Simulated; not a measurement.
# HoSn6Mn6, PBE: a self-consistent calculation at fixed positions

Program: an electronic-structure code (development build), plane waves with its own PAW datasets. The cell is a known structure type with other elements put in, then strained and with its atoms displaced. It was generated, and needn't be a real material.

## Input

Lengths are in Å, energies in eV and positions fractional. Keys for the starting density, mixing and convergence are left out.

```yaml
crystal:
  lattice:
    - [2.881368, 4.92501, -0.009341]
    - [-2.794866, 4.875068, 0.016912]
    - [-0.042836, 0.007132, 9.303075]
  atoms:
    - { symbol: Ho, position: [0.995321, 0.02859, 0.007587] }
    - { symbol: Sn, position: [0.321579, 0.279792, 0.539531] }
    - { symbol: Sn, position: [0.716224, 0.642034, 0.482708] }
    - { symbol: Sn, position: [0.330032, 0.33793, 0.001678] }
    - { symbol: Sn, position: [0.65337, 0.686491, 0.020431] }
    - { symbol: Sn, position: [0.033125, 0.994856, 0.657702] }
    - { symbol: Sn, position: [0.048042, 0.010157, 0.339433] }
    - { symbol: Mn, position: [0.496716, 0.541835, 0.78067] }
    - { symbol: Mn, position: [0.47863, 0.02389, 0.752719] }
    - { symbol: Mn, position: [0.990884, 0.504347, 0.773831] }
    - { symbol: Mn, position: [0.989113, 0.499074, 0.247648] }
    - { symbol: Mn, position: [0.514134, 0.969654, 0.225897] }
    - { symbol: Mn, position: [0.472725, 0.519017, 0.245738] }
kpoints:
  mp_grid: { grid: [4, 4, 2], shift: [0.5, 0.5, 0.0] }
magnetization:
  spin_polarized: false
scf:
  occupations: { method: fermi_dirac }
  lower_state_search: "off"
hamiltonian:
  pseudopotentials: { kind: paw }
  xc: pbe
basis:
  ecutwfc: 420
```

## Result

- Free energy: -70850.2849 eV per cell, -5450.0219 eV per atom (its zero depends on the PAW datasets)
- Energy extrapolated to zero smearing: -70849.5268 eV per cell
- Valence electrons: 195
- k-points at the start of the run: 16
- Spin: not polarised

Electrons near each atom are the smooth valence density's integral over a sphere (radii in Å: Ho 1.40, Sn 1.40, Mn 1.40). The spheres may overlap, only waves up to 11 Å⁻¹ are summed, and the values aren't ionic charges.

| Atom | Electrons |
|---|---|
| Ho 1 | 18.92 |
| Sn 2 | 12.34 |
| Sn 3 | 12.23 |
| Sn 4 | 12.41 |
| Sn 5 | 12.53 |
| Sn 6 | 12.24 |
| Sn 7 | 12.28 |
| Mn 8 | 14.28 |
| Mn 9 | 14.51 |
| Mn 10 | 14.32 |
| Mn 11 | 14.41 |
| Mn 12 | 14.52 |
| Mn 13 | 14.30 |

Long-wave Fourier components of the smooth valence density, as the integral over the cell of the density times exp(-iG·r), in electrons:

| h k l | d, Å | Re | Im |
|---|---|---|---|
| 0 0 1 | 9.303 | 14.0 | -1.35 |
| 1 0 0 | 4.949 | -5.60 | -6.31 |
| 1 1 0 | 4.899 | -15.0 | -15.2 |
| 0 1 0 | 4.874 | -5.59 | 0.78 |
| 0 0 2 | 4.651 | -24.9 | -3.49 |
| 1 0 -1 | 4.382 | -6.32 | 2.72 |
| 1 0 1 | 4.356 | 3.11 | 0.88 |
| 1 1 1 | 4.338 | 4.29 | 0.37 |
| 0 1 1 | 4.333 | 6.88 | 1.65 |
| 1 1 -1 | 4.332 | 11.6 | 3.73 |
| 0 1 -1 | 4.302 | -4.48 | -0.13 |
| 1 0 -2 | 3.402 | 17.1 | 0.85 |
| 0 1 2 | 3.380 | 9.52 | -18.0 |
| 1 0 2 | 3.377 | 10.9 | 7.84 |

This state isn't known to be the ground state. Spin polarisation was switched off, and a magnetic state may lie much lower.
